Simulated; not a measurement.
# Ir6Sn5B2, PBE: a self-consistent calculation at fixed positions

Program: an electronic-structure code (development build), plane waves with its own PAW datasets. The cell is strained, with displaced atoms. It was generated, and needn't be a real material.

## Input

Lengths are in Å, energies in eV and positions fractional. Keys for the starting density, mixing and convergence are left out.

```yaml
crystal:
  lattice:
    - [6.843591, 0.001612, -0.134845]
    - [-3.4204, 5.861702, 0.044691]
    - [-0.114427, -0.022274, 5.692519]
  atoms:
    - { symbol: Ir, position: [0.219835, 0.96788, 0.25924] }
    - { symbol: Ir, position: [0.717773, 0.731598, 0.71657] }
    - { symbol: Ir, position: [0.987085, 0.248061, 0.258823] }
    - { symbol: Ir, position: [0.24474, 0.971771, 0.744976] }
    - { symbol: Ir, position: [0.744191, 0.755669, 0.251659] }
    - { symbol: Ir, position: [0.98169, 0.229733, 0.769572] }
    - { symbol: Sn, position: [0.332633, 0.651012, 0.482727] }
    - { symbol: Sn, position: [0.655515, 0.294435, 0.505606] }
    - { symbol: Sn, position: [0.988652, 0.569515, 0.991115] }
    - { symbol: Sn, position: [0.6144, 0.001113, 0.979426] }
    - { symbol: Sn, position: [0.399489, 0.397205, 0.989977] }
    - { symbol: B, position: [0.006168, 0.035755, 0.021195] }
    - { symbol: B, position: [0.993576, 0.010215, 0.513758] }
kpoints:
  mp_grid: { grid: [3, 3, 3], shift: [0.0, 0.5, 0.0] }
magnetization:
  spin_polarized: false
scf:
  occupations: { method: fermi_dirac }
  lower_state_search: "off"
hamiltonian:
  pseudopotentials: { kind: paw }
  xc: pbe
basis:
  ecutwfc: 420
```

## Result

- Free energy: -102046.3634 eV per cell, -7849.7203 eV per atom (its zero depends on the PAW datasets)
- Energy extrapolated to zero smearing: -102046.2812 eV per cell
- Valence electrons: 178
- k-points at the start of the run: 14
- Spin: not polarised

Electrons near each atom are the smooth valence density's integral over a sphere (radii in Å: Ir 1.40, Sn 1.40, B 1.15). The spheres may overlap, only waves up to 11 Å⁻¹ are summed, and the values aren't ionic charges.

| Atom | Electrons |
|---|---|
| Ir 1 | 16.04 |
| Ir 2 | 16.05 |
| Ir 3 | 16.30 |
| Ir 4 | 15.99 |
| Ir 5 | 16.08 |
| Ir 6 | 16.44 |
| Sn 7 | 12.22 |
| Sn 8 | 12.16 |
| Sn 9 | 12.36 |
| Sn 10 | 12.49 |
| Sn 11 | 12.29 |
| B 12 | 3.35 |
| B 13 | 3.15 |

Long-wave Fourier components of the smooth valence density, as its integral over the cell times exp(-iG·r), in electrons:

| h k l | d, Å | Re | Im |
|---|---|---|---|
| 1 0 0 | 5.908 | 14.6 | 4.01 |
| 1 -1 0 | 5.907 | 10.9 | 6.62 |
| 0 1 0 | 5.862 | 16.0 | 0.98 |
| 0 0 1 | 5.689 | 8.03 | 1.54 |
| 1 0 -1 | 4.179 | 7.80 | 4.97 |
| 1 -1 -1 | 4.162 | 1.19 | 3.68 |
| 0 1 -1 | 4.099 | -0.95 | -4.83 |
| 0 1 1 | 4.067 | 2.63 | -4.04 |
| 1 -1 1 | 4.037 | 2.17 | 0.40 |
| 1 0 1 | 4.022 | 4.79 | -4.66 |
| 2 -1 0 | 3.420 | -22.0 | 22.9 |
| 1 1 0 | 3.394 | -3.40 | -25.5 |
| 1 -2 0 | 3.393 | -15.8 | -28.4 |
| 2 -1 -1 | 2.984 | -26.1 | -14.1 |

This state isn't known to be the ground state.
